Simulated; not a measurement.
# Ga2O2Cl2, PBE: a self-consistent calculation at fixed positions

Program: an electronic-structure code (development build), plane waves with its own PAW datasets. The cell is a known structure type with other elements put in, at an estimated volume. It was generated, and needn't be a real material.

## Input

Lengths are in Å, energies in eV and positions fractional. Keys for the starting density, mixing and convergence are left out.

```yaml
crystal:
  lattice:
    - [3.689884, 0.0, 0.0]
    - [0.0, 3.679691, 0.0]
    - [0.0, 0.0, 7.818069]
  atoms:
    - { symbol: Ga, position: [0.0, 0.5, 0.07] }
    - { symbol: Ga, position: [0.5, 0.0, 0.93] }
    - { symbol: O, position: [0.0, 0.0, 0.94] }
    - { symbol: O, position: [0.5, 0.5, 0.06] }
    - { symbol: Cl, position: [0.0, 0.0, 0.3] }
    - { symbol: Cl, position: [0.5, 0.5, 0.7] }
kpoints:
  mp_grid: { grid: [5, 5, 3], shift: [0.5, 0.5, 0.5] }
magnetization:
  spin_polarized: false
scf:
  occupations: { method: gaussian, width: 0.149 }
  lower_state_search: "off"
hamiltonian:
  pseudopotentials: { kind: paw }
  xc: pbe
basis:
  ecutwfc: 420
```

## Result

- Free energy: -10861.8047 eV per cell, -1810.3008 eV per atom (its zero depends on the PAW datasets)
- Energy extrapolated to zero smearing: -10861.8047 eV per cell
- Valence electrons: 52
- k-points at the start of the run: 18
- Spin: not polarised

Electrons near each atom are the smooth valence density's integral over a sphere (radii in Å: Ga 1.40, O 0.95, Cl 1.28). The spheres may overlap, only waves up to 11 Å⁻¹ are summed, and the values aren't ionic charges.

| Atom | Electrons |
|---|---|
| Ga 1 | 12.71 |
| Ga 2 | 12.71 |
| O 3 | 5.81 |
| O 4 | 5.81 |
| Cl 5 | 6.18 |
| Cl 6 | 6.18 |

Long-wave Fourier components of the smooth valence density, as the integral over the cell of the density times exp(-iG·r), in electrons:

| h k l | d, Å | Re | Im |
|---|---|---|---|
| 0 0 1 | 7.818 | 28.4 | 0.00 |
| 0 0 2 | 3.909 | 12.5 | 0.00 |
| 1 0 1 | 3.337 | 0.00 | -12.1 |
| 1 0 -1 | 3.337 | 0.00 | 12.1 |
| 0 1 1 | 3.329 | 0.00 | 3.81 |
| 0 1 -1 | 3.329 | 0.00 | -3.81 |
| 1 0 2 | 2.683 | 0.00 | -4.14 |
| 1 0 -2 | 2.683 | 0.00 | 4.14 |
| 0 1 2 | 2.679 | 0.00 | 22.0 |
| 0 1 -2 | 2.679 | 0.00 | -22.0 |
| 0 0 3 | 2.606 | 12.0 | 0.00 |
| 1 1 0 | 2.606 | -2.84 | 0.00 |
| 1 -1 0 | 2.606 | -2.84 | 0.00 |
| 1 1 1 | 2.472 | -8.76 | 0.00 |

This state isn't known to be the ground state.
